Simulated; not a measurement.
# Ag4P3O8, a composed functional: a self-consistent calculation at fixed positions

Program: an electronic-structure code (development build), plane waves with its own PAW datasets. The cell is a crystal's, with a point defect. It was generated, and needn't be a real material.

## Input

Lengths are in Å, energies in eV and positions fractional. Keys for the starting density, mixing and convergence are left out.

```yaml
crystal:
  lattice:
    - [5.532068, -0.019501, -0.016034]
    - [-0.025062, 7.045498, 0.083144]
    - [-0.015766, 0.063616, 5.638262]
  atoms:
    - { symbol: Ag, position: [0.386409, 0.159464, 0.515629] }
    - { symbol: Ag, position: [0.56828, 0.867943, 0.990584] }
    - { symbol: Ag, position: [0.088664, 0.622485, 0.999159] }
    - { symbol: Ag, position: [0.901442, 0.345844, 0.467855] }
    - { symbol: P, position: [0.082639, 0.124646, 0.954324] }
    - { symbol: P, position: [0.405135, 0.594398, 0.444248] }
    - { symbol: P, position: [0.604669, 0.381067, 0.976972] }
    - { symbol: O, position: [0.398975, 0.175061, 0.959343] }
    - { symbol: O, position: [0.655387, 0.817344, 0.438585] }
    - { symbol: O, position: [0.127599, 0.663892, 0.44529] }
    - { symbol: O, position: [0.895102, 0.351762, 0.951179] }
    - { symbol: O, position: [0.066786, 0.071996, 0.292663] }
    - { symbol: O, position: [0.964894, 0.927469, 0.822852] }
    - { symbol: O, position: [0.479608, 0.597431, 0.826702] }
    - { symbol: O, position: [0.523487, 0.442059, 0.362564] }
kpoints:
  mp_grid: { grid: [3, 3, 3], shift: [0.0, 0.0, 0.0] }
magnetization:
  spin_polarized: false
scf:
  occupations: { method: fermi_dirac, width: 0.0121 }
  lower_state_search: "off"
hamiltonian:
  pseudopotentials: { kind: paw }
  xc: { exchange: { pbe: 0.62, b88: 0.38 }, correlation: lyp }
basis:
  ecutwfc: 420
```

## Result

- Free energy: -37186.3683 eV per cell, -2479.0912 eV per atom (its zero depends on the PAW datasets)
- Energy extrapolated to zero smearing: -37186.3659 eV per cell
- Valence electrons: 139
- k-points at the start of the run: 14
- Spin: not polarised

Electrons near each atom are the smooth valence density's integral over a sphere (radii in Å: Ag 1.40, P 1.39, O 0.95). The spheres may overlap, only waves up to 11 Å⁻¹ are summed, and the values aren't ionic charges.

| Atom | Electrons |
|---|---|
| Ag 1 | 17.91 |
| Ag 2 | 17.91 |
| Ag 3 | 17.91 |
| Ag 4 | 17.89 |
| P 5 | 5.63 |
| P 6 | 7.64 |
| P 7 | 5.71 |
| O 8 | 5.71 |
| O 9 | 5.35 |
| O 10 | 5.64 |
| O 11 | 5.81 |
| O 12 | 5.49 |
| O 13 | 5.59 |
| O 14 | 5.59 |
| O 15 | 6.09 |

Long-wave Fourier components of the smooth valence density, as its integral over the cell times exp(-iG·r), in electrons:

| h k l | d, Å | Re | Im |
|---|---|---|---|
| 0 1 0 | 7.044 | -5.48 | -5.33 |
| 0 0 1 | 5.637 | 3.91 | -1.00 |
| 1 0 0 | 5.532 | -2.33 | -4.80 |
| 0 1 1 | 4.452 | 0.20 | 32.9 |
| 1 -1 0 | 4.365 | -15.4 | 1.50 |
| 0 1 -1 | 4.353 | 6.64 | 25.7 |
| 1 1 0 | 4.336 | -17.3 | -5.23 |
| 1 0 -1 | 3.959 | 1.06 | 4.78 |
| 1 0 1 | 3.937 | 1.84 | -2.80 |
| 0 2 0 | 3.522 | -9.19 | -2.72 |
| 1 -1 -1 | 3.483 | -8.14 | 10.5 |
| 1 1 1 | 3.453 | -7.18 | 8.93 |
| 1 -1 1 | 3.421 | -6.65 | 14.0 |
| 1 1 -1 | 3.421 | 0.23 | 12.0 |

This state isn't known to be the ground state.
